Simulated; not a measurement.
# O3BiSr2, B3LYP5: a self-consistent calculation at fixed positions

Program: an electronic-structure code (development build), plane waves with its own PAW datasets. The cell is a known structure type with other elements put in, then strained and with its atoms displaced. It was generated, and needn't be a real material.

## Input

Lengths are in Å, energies in eV and positions fractional. Keys for the starting density, mixing and convergence are left out.

```yaml
crystal:
  lattice:
    - [-0.024027, 3.801803, 0.005366]
    - [4.261989, -0.027055, 0.008677]
    - [2.104994, 1.877635, -6.88038]
  atoms:
    - { symbol: O, position: [0.005429, 0.52349, 0.009032] }
    - { symbol: Bi, position: [0.97416, 0.988368, 0.981809] }
    - { symbol: O, position: [0.198506, 0.223313, 0.658409] }
    - { symbol: O, position: [0.873855, 0.818478, 0.305959] }
    - { symbol: Sr, position: [0.40924, 0.34794, 0.277388] }
    - { symbol: Sr, position: [0.652965, 0.613794, 0.70062] }
kpoints:
  mp_grid: { grid: [3, 3, 2], shift: [0, 0, 0] }
magnetization:
  spin_polarized: false
scf:
  occupations: { method: fermi_dirac, width: 0.0323 }
hamiltonian:
  pseudopotentials: { kind: paw }
  xc: b3lyp5
basis:
  ecutwfc: 420
```

## Result

The hybrid ran on the mesh above. Its free energy and density were then corrected to a 5×5×3 mesh, by adding the change that a BLYP run showed between the two meshes.

- Free energy: -21215.5614 eV per cell, -3535.9269 eV per atom (its zero depends on the PAW datasets)
- Valence electrons: 53
- k-points at the start of the run: 10
- Spin: not polarised

Electrons near each atom are the smooth valence density's integral over a sphere (radii in Å: O 0.95, Bi 1.40, Sr 1.40). The spheres may overlap, only waves up to 11 Å⁻¹ are summed, and the values aren't ionic charges.

| Atom | Electrons |
|---|---|
| O 1 | 5.82 |
| Bi 2 | 13.14 |
| O 3 | 5.64 |
| O 4 | 5.62 |
| Sr 5 | 8.01 |
| Sr 6 | 8.01 |

Long-wave Fourier components of the smooth valence density, as its integral over the cell times exp(-iG·r), in electrons:

| h k l | d, Å | Re | Im |
|---|---|---|---|
| 0 0 1 | 6.887 | 9.50 | 0.26 |
| 0 1 0 | 4.076 | -0.17 | 0.00 |
| 0 1 1 | 4.067 | 5.89 | 1.45 |
| 1 0 0 | 3.667 | 11.5 | 1.74 |
| 1 0 1 | 3.662 | 13.8 | 2.21 |
| 0 0 2 | 3.444 | -1.53 | -1.09 |
| 0 1 -1 | 3.130 | 3.07 | 2.68 |
| 0 1 2 | 3.117 | 3.27 | 5.15 |
| 1 0 -1 | 2.932 | 11.0 | 1.51 |
| 1 0 2 | 2.924 | 11.1 | 1.80 |
| 1 -1 0 | 2.855 | 19.8 | -3.31 |
| 1 1 1 | 2.819 | 19.2 | 1.38 |
| 1 -1 1 | 2.638 | -5.47 | 1.67 |
| 1 -1 -1 | 2.637 | -0.39 | 0.03 |

This state isn't known to be the ground state.
